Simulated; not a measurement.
# Ge4N4C2, a composed functional: a self-consistent calculation at fixed positions

Program: an electronic-structure code (development build), plane waves with its own PAW datasets. The cell is a known structure type with other elements put in, at an estimated volume. It was generated, and needn't be a real material.

## Input

Lengths are in Å, energies in eV and positions fractional. Keys for the starting density, mixing and convergence are left out.

```yaml
crystal:
  lattice:
    - [4.594767, 2.83742, 0.0]
    - [4.594767, -2.83742, 0.0]
    - [0.0, 0.0, -5.038687]
  atoms:
    - { symbol: Ge, position: [0.317, 0.031, 0.647] }
    - { symbol: Ge, position: [0.683, 0.969, 0.147] }
    - { symbol: Ge, position: [0.969, 0.683, 0.647] }
    - { symbol: Ge, position: [0.031, 0.317, 0.147] }
    - { symbol: "N", position: [0.343, 0.059, 0.303] }
    - { symbol: "N", position: [0.657, 0.941, 0.803] }
    - { symbol: "N", position: [0.941, 0.657, 0.303] }
    - { symbol: "N", position: [0.059, 0.343, 0.803] }
    - { symbol: C, position: [0.27, 0.73, 0.77] }
    - { symbol: C, position: [0.73, 0.27, 0.27] }
kpoints:
  mp_grid: { grid: [3, 3, 2], shift: [0, 0, 0] }
magnetization:
  spin_polarized: false
scf:
  occupations: { method: fermi_dirac }
hamiltonian:
  pseudopotentials: { kind: paw }
  xc:
    exchange: hjs_pbesol
    correlation: pbesol
    exx: { coeff: 0.307, omega: 0.291 }
basis:
  ecutwfc: 420
```

## Result

The hybrid ran on the mesh above. Its free energy and density were then corrected to a 4×4×4 mesh, by adding the change that a PBEsol run showed between the two meshes.

- Free energy: -19083.0542 eV per cell, -1908.3054 eV per atom (its zero depends on the PAW datasets)
- Valence electrons: 84
- k-points at the start of the run: 8
- Spin: not polarised

Electrons near each atom are the smooth valence density's integral over a sphere (radii in Å: Ge 1.40, N 1.02, C 1.06). The spheres may overlap, only waves up to 11 Å⁻¹ are summed, and the values aren't ionic charges.

| Atom | Electrons |
|---|---|
| Ge 1 | 14.62 |
| Ge 2 | 14.62 |
| Ge 3 | 14.62 |
| Ge 4 | 14.62 |
| N 5 | 5.26 |
| N 6 | 5.26 |
| N 7 | 5.26 |
| N 8 | 5.26 |
| C 9 | 3.63 |
| C 10 | 3.63 |

Long-wave Fourier components of the smooth valence density, as its integral over the cell times exp(-iG·r), in electrons:

| h k l | d, Å | Re | Im |
|---|---|---|---|
| 0 1 0 | 4.828 | 15.7 | 0.00 |
| 1 0 0 | 4.828 | 15.7 | 0.00 |
| 1 1 0 | 4.595 | -34.2 | 0.00 |
| 0 1 1 | 3.486 | -13.5 | -9.39 |
| 0 1 -1 | 3.486 | 13.5 | -9.39 |
| 1 0 1 | 3.486 | 13.5 | 9.39 |
| 1 0 -1 | 3.486 | -13.5 | 9.39 |
| 1 -1 0 | 2.837 | -15.6 | 0.00 |
| 1 2 0 | 2.696 | -29.0 | 0.00 |
| 2 1 0 | 2.696 | -29.0 | 0.00 |
| 0 0 2 | 2.519 | -22.9 | -24.8 |
| 1 -1 1 | 2.472 | 14.9 | 24.6 |
| 1 -1 -1 | 2.472 | -14.9 | 24.6 |
| 0 2 0 | 2.414 | 2.81 | 0.00 |

This state isn't known to be the ground state.
